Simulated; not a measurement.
# Al2O4H2, PBE: a self-consistent calculation at fixed positions

Program: an electronic-structure code (development build), plane waves with its own PAW datasets. The cell matches entry 9017380 of the Crystallography Open Database, at 1.050 times its volume per atom.

## Input

Lengths are in Å, energies in eV and positions fractional. Keys for the starting density, mixing and convergence are left out.

```yaml
crystal:
  lattice:
    - [2.922738, 0.0, 0.0]
    - [1.461369, -6.219457, 0.0]
    - [0.0, 0.0, -3.769275]
  atoms:
    - { symbol: Al, position: [0.6834, 0.6332, 0.75] }
    - { symbol: Al, position: [0.3166, 0.3668, 0.25] }
    - { symbol: O, position: [0.2901, 0.4198, 0.7687] }
    - { symbol: O, position: [0.7099, 0.5802, 0.2687] }
    - { symbol: O, position: [0.0818, 0.8364, 0.7656] }
    - { symbol: O, position: [0.9182, 0.1636, 0.2656] }
    - { symbol: H, position: [0.0202, 0.9596, 0.6196] }
    - { symbol: H, position: [0.9798, 0.0404, 0.1196] }
kpoints:
  mp_grid: { grid: [6, 3, 5], shift: [0.0, 0.5, 0.0] }
magnetization:
  spin_polarized: false
scf:
  occupations: { method: fermi_dirac }
  lower_state_search: "off"
hamiltonian:
  pseudopotentials: { kind: paw }
  xc: pbe
basis:
  ecutwfc: 420
```

## Result

- Free energy: -3384.6234 eV per cell, -423.0779 eV per atom (its zero depends on the PAW datasets)
- Energy extrapolated to zero smearing: -3384.6234 eV per cell
- Valence electrons: 32
- k-points at the start of the run: 30
- Spin: not polarised

Electrons near each atom are the smooth valence density's integral over a sphere (radii in Å: Al 1.40, O 0.95, H 0.66). The spheres may overlap, only waves up to 11 Å⁻¹ are summed, and the values aren't ionic charges.

| Atom | Electrons |
|---|---|
| Al 1 | 3.57 |
| Al 2 | 3.57 |
| O 3 | 5.87 |
| O 4 | 5.87 |
| O 5 | 5.97 |
| O 6 | 5.97 |
| H 7 | 1.12 |
| H 8 | 1.12 |

Long-wave Fourier components of the smooth valence density, as its integral over the cell times exp(-iG·r), in electrons:

| h k l | d, Å | Re | Im |
|---|---|---|---|
| 0 1 0 | 6.220 | -5.13 | 0.00 |
| 0 1 1 | 3.224 | -4.53 | 0.02 |
| 0 1 -1 | 3.224 | 4.53 | 0.02 |
| 0 2 0 | 3.110 | 1.44 | 0.00 |
| 1 0 0 | 2.845 | 6.16 | 0.00 |
| 1 1 0 | 2.845 | 6.16 | 0.00 |
| 0 2 1 | 2.399 | -13.2 | 1.21 |
| 0 2 -1 | 2.399 | 13.2 | 1.21 |
| 1 2 0 | 2.389 | 6.33 | 0.00 |
| 1 -1 0 | 2.389 | 6.33 | 0.00 |
| 1 0 1 | 2.271 | 10.5 | -1.09 |
| 1 0 -1 | 2.271 | -10.5 | -1.09 |
| 1 1 1 | 2.271 | -10.5 | 1.09 |
| 1 1 -1 | 2.271 | 10.5 | 1.09 |

This state isn't known to be the ground state.
